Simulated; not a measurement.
# Zr2In2Au4, a composed functional: a self-consistent calculation at fixed positions

Program: an electronic-structure code (development build), plane waves with its own PAW datasets. The cell is strained, with displaced atoms. It was generated, and needn't be a real material.

## Input

Lengths are in Å, energies in eV and positions fractional. Keys for the starting density, mixing and convergence are left out.

```yaml
crystal:
  lattice:
    - [-6.674472, 3.311317, 3.390749]
    - [3.300088, -0.00443, 3.320883]
    - [3.327755, 3.324449, -0.032096]
  atoms:
    - { symbol: Zr, position: [0.261496, 0.737059, 0.760875] }
    - { symbol: Zr, position: [0.76518, 0.272658, 0.24988] }
    - { symbol: In, position: [0.995114, 0.053244, 0.976437] }
    - { symbol: In, position: [0.481885, 0.445027, 0.518416] }
    - { symbol: Au, position: [0.120067, 0.360586, 0.382677] }
    - { symbol: Au, position: [0.63806, 0.876849, 0.886067] }
    - { symbol: Au, position: [0.391302, 0.119774, 0.148766] }
    - { symbol: Au, position: [0.8754, 0.585394, 0.681478] }
kpoints:
  mp_grid: { grid: [3, 5, 5], shift: [0.5, 0.0, 0.0] }
magnetization:
  spin_polarized: false
scf:
  occupations: { method: fermi_dirac, width: 0.0326 }
  lower_state_search: "off"
hamiltonian:
  pseudopotentials: { kind: paw }
  xc: { exchange: pbe, correlation: lyp }
basis:
  ecutwfc: 420
```

## Result

- Free energy: -72093.7714 eV per cell, -9011.7214 eV per atom (its zero depends on the PAW datasets)
- Energy extrapolated to zero smearing: -72093.7663 eV per cell
- Valence electrons: 126
- k-points at the start of the run: 38
- Spin: not polarised

Electrons near each atom are the smooth valence density's integral over a sphere (radii in Å: Zr 1.40, In 1.40, Au 1.40). The spheres may overlap, only waves up to 11 Å⁻¹ are summed, and the values aren't ionic charges.

| Atom | Electrons |
|---|---|
| Zr 1 | 10.03 |
| Zr 2 | 10.13 |
| In 3 | 11.75 |
| In 4 | 11.67 |
| Au 5 | 18.10 |
| Au 6 | 18.05 |
| Au 7 | 18.07 |
| Au 8 | 18.13 |

Long-wave Fourier components of the smooth valence density, as its integral over the cell times exp(-iG·r), in electrons:

| h k l | d, Å | Re | Im |
|---|---|---|---|
| 1 0 0 | 7.719 | 0.57 | 1.67 |
| 0 0 1 | 4.021 | 3.26 | 3.70 |
| 0 1 0 | 4.018 | -2.51 | -9.66 |
| 1 -1 -1 | 3.996 | -0.07 | 2.21 |
| 1 0 -1 | 3.873 | 7.42 | 2.64 |
| 2 0 0 | 3.859 | 4.60 | 5.09 |
| 1 -1 0 | 3.830 | -1.15 | 2.47 |
| 0 1 1 | 3.824 | 0.27 | 1.47 |
| 1 1 0 | 3.346 | -22.3 | -2.96 |
| 2 -1 -1 | 3.325 | -21.6 | 1.26 |
| 1 0 1 | 3.322 | -20.2 | 9.70 |
| 2 0 -1 | 3.085 | 0.84 | 2.42 |
| 1 1 1 | 3.047 | -1.53 | -0.79 |
| 2 -1 0 | 3.044 | -0.60 | 4.74 |

This state isn't known to be the ground state.
